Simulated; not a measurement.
# Tl2Cl2, r2SCAN with spin-orbit coupling: a self-consistent calculation at fixed positions

Program: an electronic-structure code (development build), plane waves with its own PAW datasets. The cell is a known structure type with other elements put in, at an estimated volume. It was generated, and needn't be a real material.

## Input

Lengths are in Å, energies in eV and positions fractional. Keys for the starting density, mixing and convergence are left out.

```yaml
crystal:
  lattice:
    - [4.200098, 0.0, 0.0]
    - [2.100049, -5.921569, 0.0]
    - [0.0, 0.0, -4.813338]
  atoms:
    - { symbol: Tl, position: [0.392, 0.216, 0.75] }
    - { symbol: Tl, position: [0.608, 0.784, 0.25] }
    - { symbol: Cl, position: [0.1333, 0.7334, 0.75] }
    - { symbol: Cl, position: [0.8667, 0.2666, 0.25] }
kpoints:
  mp_grid: { grid: [5, 3, 4], shift: [0.0, 0.0, 0.5] }
magnetization:
  noncollinear: true
  spin_orbit: true
scf:
  occupations: { method: fermi_dirac }
hamiltonian:
  pseudopotentials: { kind: paw_fr }
  xc: r2scan
basis:
  ecutwfc: 500
```

## Result

- Free energy: -25022.0376 eV per cell, -6255.5094 eV per atom (its zero depends on the PAW datasets)
- Energy extrapolated to zero smearing: -25022.0376 eV per cell
- Valence electrons: 40
- k-points at the start of the run: 16
- Spin: spinor wavefunctions, with every site's spin moment under 0.01 μB

Electrons near each atom are the smooth valence density's integral over a sphere (radii in Å: Tl 1.40, Cl 1.28). The spheres may overlap, only waves up to 11 Å⁻¹ are summed, and the values aren't ionic charges.

| Atom | Electrons |
|---|---|
| Tl 1 | 11.13 |
| Tl 2 | 11.13 |
| Cl 3 | 6.18 |
| Cl 4 | 6.18 |

Long-wave Fourier components of the smooth valence density, as the integral over the cell of the density times exp(-iG·r), in electrons:

| h k l | d, Å | Re | Im |
|---|---|---|---|
| 0 1 0 | 5.922 | 3.34 | 0.00 |
| 1 0 0 | 3.958 | -7.22 | 0.00 |
| 1 1 0 | 3.958 | -7.22 | 0.00 |
| 0 1 1 | 3.735 | 7.30 | 0.00 |
| 0 1 -1 | 3.735 | -7.30 | 0.00 |
| 1 0 1 | 3.057 | 14.3 | 0.00 |
| 1 0 -1 | 3.057 | -14.3 | 0.00 |
| 1 1 1 | 3.057 | -14.3 | 0.00 |
| 1 1 -1 | 3.057 | 14.3 | 0.00 |
| 0 2 0 | 2.961 | -19.1 | 0.00 |
| 1 2 0 | 2.877 | 0.54 | 0.00 |
| 1 -1 0 | 2.877 | 0.54 | 0.00 |
| 0 2 1 | 2.522 | 5.83 | 0.00 |
| 0 2 -1 | 2.522 | -5.83 | 0.00 |

This state isn't known to be the ground state.
